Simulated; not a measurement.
# NbFO7P2Cs, r2SCAN: a self-consistent calculation at fixed positions

Program: an electronic-structure code (development build), plane waves with its own PAW datasets. The cell is a crystal's, with a point defect. It was generated, and needn't be a real material.

## Input

Lengths are in Å, energies in eV and positions fractional. Keys for the starting density, mixing and convergence are left out.

```yaml
crystal:
  lattice:
    - [4.39812, 2.639994, 0.024348]
    - [4.38042, -2.610604, 0.038251]
    - [0.436765, 0.025138, -8.832349]
  atoms:
    - { symbol: Nb, position: [0.983836, 0.997952, 0.502388] }
    - { symbol: F, position: [0.780515, 0.778485, 0.58784] }
    - { symbol: O, position: [0.226754, 0.215536, 0.417553] }
    - { symbol: O, position: [0.701879, 0.681477, 0.856655] }
    - { symbol: O, position: [0.319642, 0.326897, 0.152698] }
    - { symbol: O, position: [0.311776, 0.746425, 0.636112] }
    - { symbol: O, position: [0.186507, 0.692083, 0.348638] }
    - { symbol: O, position: [0.707784, 0.178321, 0.344411] }
    - { symbol: O, position: [0.780795, 0.310167, 0.651973] }
    - { symbol: P, position: [0.670138, 0.610995, 0.695705] }
    - { symbol: P, position: [0.352284, 0.367735, 0.302124] }
    - { symbol: Cs, position: [0.969951, 0.02731, 0.993461] }
kpoints:
  mp_grid: { grid: [4, 4, 2], shift: [0.5, 0.0, 0.0] }
magnetization:
  spin_polarized: false
scf:
  occupations: { method: methfessel_paxton, width: 0.094 }
  lower_state_search: "off"
hamiltonian:
  pseudopotentials: { kind: paw }
  xc: r2scan
basis:
  ecutwfc: 500
```

## Result

- Free energy: -16563.6147 eV per cell, -1380.3012 eV per atom (its zero depends on the PAW datasets)
- Energy extrapolated to zero smearing: -16563.6134 eV per cell
- Valence electrons: 81
- k-points at the start of the run: 16
- Spin: not polarised

Electrons near each atom are the smooth valence density's integral over a sphere (radii in Å: Nb 1.40, F 0.96, O 0.95, P 1.39, Cs 1.40). The spheres may overlap, only waves up to 11 Å⁻¹ are summed, and the values aren't ionic charges.

| Atom | Electrons |
|---|---|
| Nb 1 | 12.04 |
| F 2 | 6.98 |
| O 3 | 5.93 |
| O 4 | 5.86 |
| O 5 | 6.07 |
| O 6 | 5.82 |
| O 7 | 6.01 |
| O 8 | 5.90 |
| O 9 | 6.13 |
| P 10 | 9.94 |
| P 11 | 10.14 |
| Cs 12 | 6.68 |

Long-wave Fourier components of the smooth valence density, as its integral over the cell times exp(-iG·r), in electrons:

| h k l | d, Å | Re | Im |
|---|---|---|---|
| 0 0 1 | 8.835 | -24.5 | 0.34 |
| 1 0 0 | 4.518 | 9.09 | 3.44 |
| 0 1 0 | 4.492 | 6.18 | 0.39 |
| 0 0 2 | 4.418 | 6.17 | -0.85 |
| 1 1 0 | 4.385 | 12.4 | 4.55 |
| 1 0 1 | 4.066 | -24.4 | 0.27 |
| 0 1 1 | 4.032 | -22.6 | -3.62 |
| 1 1 1 | 3.996 | 9.22 | -1.66 |
| 1 0 -1 | 3.980 | 11.0 | -0.18 |
| 0 1 -1 | 3.977 | 9.74 | -0.37 |
| 1 1 -1 | 3.864 | -26.3 | -2.29 |
| 1 0 2 | 3.201 | 15.5 | 2.22 |
| 1 1 2 | 3.180 | 1.67 | -2.19 |
| 0 1 2 | 3.177 | 17.0 | 3.52 |

This state isn't known to be the ground state.
